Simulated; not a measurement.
# H8Na2Ga2, r2SCAN: a self-consistent calculation at fixed positions

Program: an electronic-structure code (development build), plane waves with its own PAW datasets. The cell is strained, with displaced atoms. It was generated, and needn't be a real material.

## Input

Lengths are in Å, energies in eV and positions fractional. Keys for the starting density, mixing and convergence are left out.

```yaml
crystal:
  lattice:
    - [3.615746, 3.159882, -0.044025]
    - [3.529891, -3.066495, -0.051663]
    - [0.095984, -0.008333, -7.263162]
  atoms:
    - { symbol: H, position: [0.166228, 0.233421, 0.770792] }
    - { symbol: H, position: [0.849207, 0.80111, 0.224421] }
    - { symbol: H, position: [0.245559, 0.157425, 0.251033] }
    - { symbol: H, position: [0.786143, 0.833303, 0.723544] }
    - { symbol: H, position: [0.688628, 0.29874, 0.57181] }
    - { symbol: H, position: [0.294906, 0.705903, 0.077927] }
    - { symbol: H, position: [0.336084, 0.684341, 0.450206] }
    - { symbol: H, position: [0.706761, 0.332117, 0.897156] }
    - { symbol: Na, position: [0.369417, 0.66824, 0.764113] }
    - { symbol: Na, position: [0.635982, 0.340649, 0.247765] }
    - { symbol: Ga, position: [0.856605, 0.156937, 0.719139] }
    - { symbol: Ga, position: [0.176198, 0.82719, 0.234871] }
kpoints:
  mp_grid: { grid: [4, 4, 3], shift: [0.5, 0.5, 0.0] }
magnetization:
  spin_polarized: false
scf:
  occupations: { method: fermi_dirac }
  lower_state_search: "off"
hamiltonian:
  pseudopotentials: { kind: paw }
  xc: r2scan
basis:
  ecutwfc: 500
```

## Result

- Free energy: -10686.0504 eV per cell, -890.5042 eV per atom (its zero depends on the PAW datasets)
- Energy extrapolated to zero smearing: -10686.0504 eV per cell
- Valence electrons: 52
- k-points at the start of the run: 24
- Spin: not polarised

Electrons near each atom are the smooth valence density's integral over a sphere (radii in Å: H 0.66, Na 1.40, Ga 1.40). The spheres may overlap, only waves up to 11 Å⁻¹ are summed, and the values aren't ionic charges.

| Atom | Electrons |
|---|---|
| H 1 | 0.66 |
| H 2 | 0.68 |
| H 3 | 0.68 |
| H 4 | 0.69 |
| H 5 | 0.76 |
| H 6 | 0.82 |
| H 7 | 0.63 |
| H 8 | 0.69 |
| Na 9 | 8.23 |
| Na 10 | 8.19 |
| Ga 11 | 12.64 |
| Ga 12 | 12.61 |

Long-wave Fourier components of the smooth valence density, as the integral over the cell of the density times exp(-iG·r), in electrons:

| h k l | d, Å | Re | Im |
|---|---|---|---|
| 0 0 1 | 7.261 | -0.40 | 0.07 |
| 1 0 0 | 4.756 | 1.34 | -1.01 |
| 0 1 0 | 4.631 | 3.22 | 0.76 |
| 1 0 1 | 4.007 | -9.03 | -1.40 |
| 1 0 -1 | 3.951 | 7.20 | -4.59 |
| 0 1 1 | 3.939 | 5.69 | 3.74 |
| 0 1 -1 | 3.871 | -7.63 | 2.21 |
| 0 0 2 | 3.631 | -34.3 | -4.90 |
| 1 1 0 | 3.571 | 34.4 | -1.63 |
| 1 1 1 | 3.239 | 2.95 | -0.35 |
| 1 1 -1 | 3.171 | -3.70 | 0.04 |
| 1 -1 0 | 3.112 | -11.6 | 1.11 |
| 1 0 2 | 2.908 | 0.39 | -2.67 |
| 0 1 2 | 2.885 | -5.16 | -4.04 |

This state isn't known to be the ground state.
